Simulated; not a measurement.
# EuF3Rb, LDA +U with spin-orbit coupling: a self-consistent calculation at fixed positions

Program: an electronic-structure code (development build), plane waves with its own PAW datasets. The cell is a known structure type with other elements put in, at an estimated volume. It was generated, and needn't be a real material.

## Input

Lengths are in Å, energies in eV and positions fractional. Keys for the starting density, mixing and convergence are left out.

```yaml
crystal:
  lattice:
    - [4.97966995, 0.0, 0.0]
    - [0.0, 4.97966995, 0.0]
    - [0.0, 0.0, 4.97966995]
  atoms:
    - { symbol: Eu, position: [0.0, 0.0, 0.0] }
    - { symbol: F, position: [0.5, 0.0, 0.0] }
    - { symbol: F, position: [0.0, 0.5, 0.0] }
    - { symbol: F, position: [0.0, 0.0, 0.5] }
    - { symbol: Rb, position: [0.5, 0.5, 0.5] }
kpoints:
  mp_grid: { grid: [4, 4, 4], shift: [0.5, 0.5, 0.5] }
magnetization:
  noncollinear: true
  spin_orbit: true
scf:
  occupations: { method: fermi_dirac, width: 0.0242 }
hamiltonian:
  pseudopotentials: { kind: paw_fr }
  xc: lda
  hubbard:
    projectors: all-electron-ortho-atomic
    sites: [{ species: Eu, l: f, u_eff: 2.28 }]
basis:
  ecutwfc: 420
```

## Result

- Free energy: -14128.1651 eV per cell, -2825.6330 eV per atom (its zero depends on the PAW datasets)
- Energy extrapolated to zero smearing: -14128.1495 eV per cell
- Valence electrons: 47
- k-points at the start of the run: 32 (the crystal's symmetry wasn't imposed)
- Spin: spinor wavefunctions, with every site's spin moment under 0.01 μB

Electrons near each atom are the smooth valence density's integral over a sphere (radii in Å: Eu 1.40, F 0.96, Rb 1.40). The spheres may overlap, only waves up to 11 Å⁻¹ are summed, and the values aren't ionic charges.

| Atom | Electrons |
|---|---|
| Eu 1 | 14.66 |
| F 2 | 6.64 |
| F 3 | 6.64 |
| F 4 | 6.64 |
| Rb 5 | 7.41 |

Eigenvalues of the Hubbard occupation matrices (spin and orbital together):

- Eu 1 4f: 0.01 0.01 0.01 0.01 0.01 0.01 0.36 0.36 1.00 1.00 1.00 1.00 1.00 1.00

Long-wave Fourier components of the smooth valence density, as its integral over the cell times exp(-iG·r), in electrons:

| h k l | d, Å | Re | Im |
|---|---|---|---|
| 0 0 1 | 4.980 | 13.3 | 0.00 |
| 0 1 0 | 4.980 | 13.3 | 0.00 |
| 1 0 0 | 4.980 | 13.3 | 0.00 |
| 0 1 1 | 3.521 | 9.97 | 0.00 |
| 0 1 -1 | 3.521 | 9.97 | 0.00 |
| 1 0 1 | 3.521 | 9.97 | 0.00 |
| 1 0 -1 | 3.521 | 9.97 | 0.00 |
| 1 1 0 | 3.521 | 9.97 | 0.00 |
| 1 -1 0 | 3.521 | 9.97 | 0.00 |
| 1 1 1 | 2.875 | -10.7 | 0.00 |
| 1 1 -1 | 2.875 | -10.7 | 0.00 |
| 1 -1 1 | 2.875 | -10.7 | 0.00 |
| 1 -1 -1 | 2.875 | -10.7 | 0.00 |
| 0 0 2 | 2.490 | 25.9 | 0.00 |

A later search on this cell and these settings reached a state 1233 meV per atom lower, so the state above isn't the ground state.
